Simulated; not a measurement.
# O2NiNaNd2Zn2, r2SCAN: a self-consistent calculation at fixed positions

Program: an electronic-structure code (development build), plane waves with its own PAW datasets. The cell is a stack of two films. It was generated, and needn't be a real material.

## Input

Lengths are in Å, energies in eV and positions fractional. Keys for the starting density, mixing and convergence are left out.

```yaml
crystal:
  lattice:
    - [5.451752, 0.012543, -0.074463]
    - [-0.374912, -3.383027, 0.020057]
    - [-0.115738, -0.037732, 8.448794]
  atoms:
    - { symbol: O, position: [0.480017, 0.881779, 0.037043] }
    - { symbol: O, position: [0.111492, 0.189972, 0.165271] }
    - { symbol: Ni, position: [0.330008, 0.837626, 0.230044] }
    - { symbol: Na, position: [0.791976, 0.534301, 0.100969] }
    - { symbol: Nd, position: [0.892456, 0.588713, 0.451921] }
    - { symbol: Nd, position: [0.396103, 0.604056, 0.780912] }
    - { symbol: Zn, position: [0.398673, 0.117329, 0.445947] }
    - { symbol: Zn, position: [0.909217, 0.105658, 0.785704] }
kpoints:
  mp_grid: { grid: [4, 5, 2], shift: [0.5, 0.0, 0.0] }
magnetization:
  spin_polarized: false
scf:
  occupations: { method: gaussian, width: 0.0753 }
  lower_state_search: standard
hamiltonian:
  pseudopotentials: { kind: paw }
  xc: r2scan
basis:
  ecutwfc: 500
```

## Result

- Free energy: -29805.9300 eV per cell, -3725.7412 eV per atom (its zero depends on the PAW datasets)
- Energy extrapolated to zero smearing: -29805.8782 eV per cell
- Valence electrons: 91
- k-points at the start of the run: 20
- Spin: not polarised

Electrons near each atom are the smooth valence density's integral over a sphere (radii in Å: O 0.95, Ni 1.38, Na 1.40, Nd 1.40, Zn 1.40). The spheres may overlap, only waves up to 11 Å⁻¹ are summed, and the values aren't ionic charges.

| Atom | Electrons |
|---|---|
| O 1 | 5.61 |
| O 2 | 5.53 |
| Ni 3 | 18.15 |
| Na 4 | 8.43 |
| Nd 5 | 11.53 |
| Nd 6 | 11.50 |
| Zn 7 | 11.52 |
| Zn 8 | 11.09 |

Long-wave Fourier components of the smooth valence density, as its integral over the cell times exp(-iG·r), in electrons:

| h k l | d, Å | Re | Im |
|---|---|---|---|
| 0 0 1 | 8.446 | 0.01 | -12.8 |
| 1 0 0 | 5.416 | -6.87 | -11.4 |
| 1 0 -1 | 4.614 | 10.7 | -3.48 |
| 1 0 1 | 4.506 | -13.7 | 7.22 |
| 0 0 2 | 4.223 | -12.6 | 1.02 |
| 0 1 0 | 3.382 | 7.61 | 9.31 |
| 1 0 -2 | 3.373 | -1.89 | 16.0 |
| 1 0 2 | 3.289 | -0.43 | 12.9 |
| 0 1 1 | 3.149 | 9.51 | 0.47 |
| 0 1 -1 | 3.130 | -10.1 | 9.79 |
| 1 -1 0 | 3.025 | -13.0 | -2.72 |
| 1 -1 -1 | 2.869 | 20.9 | -2.07 |
| 1 -1 1 | 2.828 | -18.7 | 30.2 |
| 0 0 3 | 2.815 | -24.1 | -20.1 |

This state isn't known to be the ground state.
